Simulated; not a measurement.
# Na2Cr2Se6AgBi, PBE: a self-consistent calculation at fixed positions

Program: an electronic-structure code (development build), plane waves with its own PAW datasets. The cell is a stack of two films. It was generated, and needn't be a real material.

## Input

Lengths are in Å, energies in eV and positions fractional. Keys for the starting density, mixing and convergence are left out.

```yaml
crystal:
  lattice:
    - [3.982258, -0.009667, -0.01456]
    - [-1.974486, -6.78738, 0.004586]
    - [-0.036315, 0.003904, 9.828833]
  atoms:
    - { symbol: Na, position: [0.023751, 0.323675, 0.193287] }
    - { symbol: Na, position: [0.493538, 0.291437, 0.49787] }
    - { symbol: Cr, position: [0.28749, 0.85613, 0.034943] }
    - { symbol: Cr, position: [0.791593, 0.806205, 0.345144] }
    - { symbol: Se, position: [0.750853, 0.673275, 0.127542] }
    - { symbol: Se, position: [0.177624, 0.595376, 0.44415] }
    - { symbol: Se, position: [0.370733, 0.032466, 0.269991] }
    - { symbol: Se, position: [0.863901, 0.97934, 0.563566] }
    - { symbol: Ag, position: [0.815148, 0.082599, 0.864188] }
    - { symbol: Bi, position: [0.540663, 0.555993, 0.699594] }
    - { symbol: Se, position: [0.163789, 0.87588, 0.748905] }
    - { symbol: Se, position: [0.433044, 0.34326, 0.962225] }
kpoints:
  mp_grid: { grid: [5, 3, 2], shift: [0.0, 0.5, 0.0] }
magnetization:
  spin_polarized: false
scf:
  occupations: { method: fermi_dirac }
  lower_state_search: "off"
hamiltonian:
  pseudopotentials: { kind: paw }
  xc: pbe
basis:
  ecutwfc: 420
```

## Result

- Free energy: -62529.7169 eV per cell, -5210.8097 eV per atom (its zero depends on the PAW datasets)
- Energy extrapolated to zero smearing: -62529.4678 eV per cell
- Valence electrons: 176
- k-points at the start of the run: 16
- Spin: not polarised

Electrons near each atom are the smooth valence density's integral over a sphere (radii in Å: Na 1.40, Cr 1.40, Se 1.40, Ag 1.40, Bi 1.40). The spheres may overlap, only waves up to 11 Å⁻¹ are summed, and the values aren't ionic charges.

| Atom | Electrons |
|---|---|
| Na 1 | 8.28 |
| Na 2 | 8.40 |
| Cr 3 | 13.05 |
| Cr 4 | 13.37 |
| Se 5 | 15.17 |
| Se 6 | 15.02 |
| Se 7 | 15.04 |
| Se 8 | 15.09 |
| Ag 9 | 18.02 |
| Bi 10 | 12.71 |
| Se 11 | 15.05 |
| Se 12 | 14.88 |

Long-wave Fourier components of the smooth valence density, as its integral over the cell times exp(-iG·r), in electrons:

| h k l | d, Å | Re | Im |
|---|---|---|---|
| 0 0 1 | 9.829 | 2.53 | -1.85 |
| 0 1 0 | 6.792 | 21.7 | 20.7 |
| 0 1 -1 | 5.590 | -5.15 | -17.2 |
| 0 1 1 | 5.586 | 11.1 | -3.32 |
| 0 0 2 | 4.914 | 1.81 | 5.22 |
| 0 1 -2 | 3.983 | -27.8 | -20.4 |
| 0 1 2 | 3.980 | -2.39 | 1.44 |
| 1 0 0 | 3.826 | -3.23 | 0.28 |
| 1 -1 0 | 3.816 | 19.4 | -8.70 |
| 1 0 -1 | 3.575 | -6.91 | -1.65 |
| 1 -1 -1 | 3.566 | 5.41 | -16.9 |
| 1 0 1 | 3.557 | -12.5 | -0.62 |
| 1 -1 1 | 3.549 | -9.47 | -0.07 |
| 0 2 0 | 3.396 | 8.70 | 8.12 |

This state isn't known to be the ground state.
